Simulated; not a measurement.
# Mg8, r2SCAN: a self-consistent calculation at fixed positions

Program: an electronic-structure code (development build), plane waves with its own PAW datasets. The cell is a slab in vacuum. It was generated, and needn't be a real material.

## Input

Lengths are in Å, energies in eV and positions fractional. Keys for the starting density, mixing and convergence are left out.

```yaml
crystal:
  lattice:
    - [3.220491, 0.0, 0.0]
    - [-0.068988, -5.174984, 0.0]
    - [0.0, 0.0, 26.6344166]
  atoms:
    - { symbol: Mg, position: [0.541233, 0.208961, 0.31913596] }
    - { symbol: Mg, position: [0.017683, 0.220954, 0.43254684] }
    - { symbol: Mg, position: [0.537998, 0.209753, 0.53407393] }
    - { symbol: Mg, position: [0.011699, 0.14933, 0.63865082] }
    - { symbol: Mg, position: [0.059446, 0.73948, 0.35290037] }
    - { symbol: Mg, position: [0.552231, 0.698416, 0.46388864] }
    - { symbol: Mg, position: [0.074653, 0.694017, 0.5719413] }
    - { symbol: Mg, position: [0.496798, 0.632012, 0.68086405] }
kpoints:
  mp_grid: { grid: [6, 4, 1], shift: [0.5, 0.0, 0.0] }
magnetization:
  spin_polarized: false
scf:
  occupations: { method: fermi_dirac, width: 0.0741 }
  lower_state_search: "off"
hamiltonian:
  pseudopotentials: { kind: paw }
  xc: r2scan
efield:
  axis: 3
  dipole_correction: true
  amplitude: -0.114
basis:
  ecutwfc: 500
```

## Result

- Free energy: -15409.6463 eV per cell, -1926.2058 eV per atom (its zero depends on the PAW datasets)
- Energy extrapolated to zero smearing: -15409.6252 eV per cell
- Valence electrons: 80
- k-points at the start of the run: 12
- Spin: not polarised

Electrons near each atom are the smooth valence density's integral over a sphere (radii in Å: Mg 1.40). The spheres may overlap, only waves up to 11 Å⁻¹ are summed, and the values aren't ionic charges.

| Atom | Electrons |
|---|---|
| Mg 1 | 8.75 |
| Mg 2 | 8.83 |
| Mg 3 | 8.85 |
| Mg 4 | 8.80 |
| Mg 5 | 8.78 |
| Mg 6 | 8.82 |
| Mg 7 | 8.83 |
| Mg 8 | 8.74 |

Long-wave Fourier components of the smooth valence density, as its integral over the cell times exp(-iG·r), in electrons:

| h k l | d, Å | Re | Im |
|---|---|---|---|
| 0 0 1 | 26.634 | -58.1 | -0.18 |
| 0 0 2 | 13.317 | 13.2 | -0.36 |
| 0 0 3 | 8.878 | 15.5 | 1.26 |
| 0 0 4 | 6.659 | -11.1 | -1.25 |
| 0 0 5 | 5.327 | -8.18 | -0.43 |
| 0 1 0 | 5.175 | -1.05 | -0.88 |
| 0 1 1 | 5.080 | -3.98 | -2.93 |
| 0 1 -1 | 5.080 | 4.78 | 4.47 |
| 0 1 2 | 4.824 | 1.97 | 1.17 |
| 0 1 -2 | 4.824 | -1.43 | -2.67 |
| 0 1 3 | 4.471 | 5.23 | 4.47 |
| 0 1 -3 | 4.471 | -3.36 | -2.13 |
| 0 0 6 | 4.439 | 14.1 | 2.99 |
| 0 1 4 | 4.086 | -6.97 | -6.47 |

This state isn't known to be the ground state.
